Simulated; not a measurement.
# Cs2Hg2F6, a composed functional: a self-consistent calculation at fixed positions

Program: an electronic-structure code (development build), plane waves with its own PAW datasets. The cell is a known structure type with other elements put in, at an estimated volume, with no exact symmetry. It was generated, and needn't be a real material.

## Input

Lengths are in Å, energies in eV and positions fractional. Keys for the starting density, mixing and convergence are left out.

```yaml
crystal:
  lattice:
    - [9.22466854, -0.00483993, 0.02359992]
    - [-0.00241997, 4.56681793, 0.00189206]
    - [0.01179946, 0.00189206, 4.5458236]
  atoms:
    - { symbol: Cs, position: [0.993809, 0.00026, 0.965464] }
    - { symbol: Cs, position: [0.49815, 0.014962, 0.973597] }
    - { symbol: Hg, position: [0.245446, 0.478607, 0.492135] }
    - { symbol: Hg, position: [0.744176, 0.51753, 0.492416] }
    - { symbol: F, position: [0.004571, 0.515137, 0.486965] }
    - { symbol: F, position: [0.508293, 0.507431, 0.499407] }
    - { symbol: F, position: [0.253433, 0.030543, 0.518216] }
    - { symbol: F, position: [0.749411, 0.99578, 0.504099] }
    - { symbol: F, position: [0.239496, 0.504416, 0.997076] }
    - { symbol: F, position: [0.752062, 0.512689, 0.98758] }
kpoints:
  mp_grid: { grid: [2, 4, 4], shift: [0.5, 0.5, 0.0] }
magnetization:
  spin_polarized: false
scf:
  occupations: { method: fermi_dirac }
  lower_state_search: "off"
hamiltonian:
  pseudopotentials: { kind: paw }
  xc: { exchange: r2scan, correlation: pbesol }
basis:
  ecutwfc: 500
```

## Result

- Free energy: -43948.3528 eV per cell, -4394.8353 eV per atom (its zero depends on the PAW datasets)
- Energy extrapolated to zero smearing: -43948.3528 eV per cell
- Valence electrons: 100
- k-points at the start of the run: 16
- Spin: not polarised

Electrons near each atom are the smooth valence density's integral over a sphere (radii in Å: Cs 1.40, Hg 1.40, F 0.96). The spheres may overlap, only waves up to 11 Å⁻¹ are summed, and the values aren't ionic charges.

| Atom | Electrons |
|---|---|
| Cs 1 | 6.69 |
| Cs 2 | 6.69 |
| Hg 3 | 18.46 |
| Hg 4 | 18.41 |
| F 5 | 6.71 |
| F 6 | 6.72 |
| F 7 | 6.74 |
| F 8 | 6.72 |
| F 9 | 6.71 |
| F 10 | 6.72 |

Long-wave Fourier components of the smooth valence density, as the integral over the cell of the density times exp(-iG·r), in electrons:

| h k l | d, Å | Re | Im |
|---|---|---|---|
| 1 0 0 | 9.225 | 0.24 | 0.40 |
| 2 0 0 | 4.612 | -33.9 | -3.01 |
| 0 1 0 | 4.567 | -33.8 | -0.34 |
| 0 0 1 | 4.546 | -34.0 | 1.47 |
| 1 -1 0 | 4.094 | 4.87 | -0.60 |
| 1 1 0 | 4.091 | -5.86 | 0.74 |
| 1 0 1 | 4.086 | 0.86 | -0.32 |
| 1 0 -1 | 4.069 | 0.64 | 0.17 |
| 2 -1 0 | 3.247 | 21.6 | 2.66 |
| 2 0 1 | 3.246 | 21.5 | 2.90 |
| 2 1 0 | 3.244 | 21.8 | 4.92 |
| 2 0 -1 | 3.229 | 21.8 | 1.43 |
| 0 1 1 | 3.223 | 21.6 | 4.03 |
| 0 1 -1 | 3.220 | 21.3 | -2.57 |

This state isn't known to be the ground state.
